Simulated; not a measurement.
# F6TlCs3, r2SCAN: a self-consistent calculation at fixed positions

Program: an electronic-structure code (development build), plane waves with its own PAW datasets. The cell is disordered. It was generated, and needn't be a real material.

## Input

Lengths are in Å, energies in eV and positions fractional. Keys for the starting density, mixing and convergence are left out.

```yaml
crystal:
  lattice:
    - [7.385275, -0.981686, 0.161789]
    - [-0.531104, 5.635244, 0.055617]
    - [-0.493975, 0.862244, 5.65727]
  atoms:
    - { symbol: F, position: [0.437095, 0.777794, 0.948471] }
    - { symbol: F, position: [0.635482, 0.837166, 0.791721] }
    - { symbol: F, position: [0.241468, 0.931056, 0.324696] }
    - { symbol: F, position: [0.913391, 0.43269, 0.185483] }
    - { symbol: Tl, position: [0.864674, 0.209079, 0.534779] }
    - { symbol: F, position: [0.682685, 0.458855, 0.352317] }
    - { symbol: F, position: [0.529144, 0.902292, 0.51684] }
    - { symbol: Cs, position: [0.064756, 0.756132, 0.769807] }
    - { symbol: Cs, position: [0.285771, 0.440842, 0.346075] }
    - { symbol: Cs, position: [0.589391, 0.286333, 0.912136] }
kpoints:
  mp_grid: { grid: [3, 4, 3], shift: [0.0, 0.0, 0.0] }
magnetization:
  spin_polarized: false
scf:
  occupations: { method: methfessel_paxton, width: 0.2723 }
  lower_state_search: "off"
hamiltonian:
  pseudopotentials: { kind: paw }
  xc: r2scan
basis:
  ecutwfc: 500
```

## Result

- Free energy: -33373.4628 eV per cell, -3337.3463 eV per atom (its zero depends on the PAW datasets)
- Energy extrapolated to zero smearing: -33373.4438 eV per cell
- Valence electrons: 82
- k-points at the start of the run: 19
- Spin: not polarised

Electrons near each atom are the smooth valence density's integral over a sphere (radii in Å: F 0.96, Tl 1.40, Cs 1.40). The spheres may overlap, only waves up to 11 Å⁻¹ are summed, and the values aren't ionic charges.

| Atom | Electrons |
|---|---|
| F 1 | 6.62 |
| F 2 | 6.56 |
| F 3 | 6.64 |
| F 4 | 6.73 |
| Tl 5 | 11.29 |
| F 6 | 6.71 |
| F 7 | 6.53 |
| Cs 8 | 6.70 |
| Cs 9 | 6.72 |
| Cs 10 | 6.71 |

Long-wave Fourier components of the smooth valence density, as its integral over the cell times exp(-iG·r), in electrons:

| h k l | d, Å | Re | Im |
|---|---|---|---|
| 1 0 0 | 7.254 | -7.60 | 9.14 |
| 0 0 1 | 5.657 | -10.7 | -1.86 |
| 0 1 0 | 5.452 | -0.84 | 2.15 |
| 1 -1 0 | 4.889 | -20.1 | 4.94 |
| 1 0 -1 | 4.569 | 1.74 | 1.56 |
| 1 0 1 | 4.360 | -12.4 | -8.24 |
| 0 1 1 | 4.265 | -15.6 | 21.7 |
| 1 -1 -1 | 4.054 | 11.5 | -7.05 |
| 1 1 0 | 3.970 | 5.69 | -17.1 |
| 0 1 -1 | 3.656 | 4.85 | -4.03 |
| 2 0 0 | 3.627 | 1.74 | -0.27 |
| 1 -1 1 | 3.423 | -9.81 | -1.91 |
| 1 1 1 | 3.388 | -14.6 | 1.19 |
| 2 -1 0 | 3.370 | -7.38 | -10.5 |

This state isn't known to be the ground state.
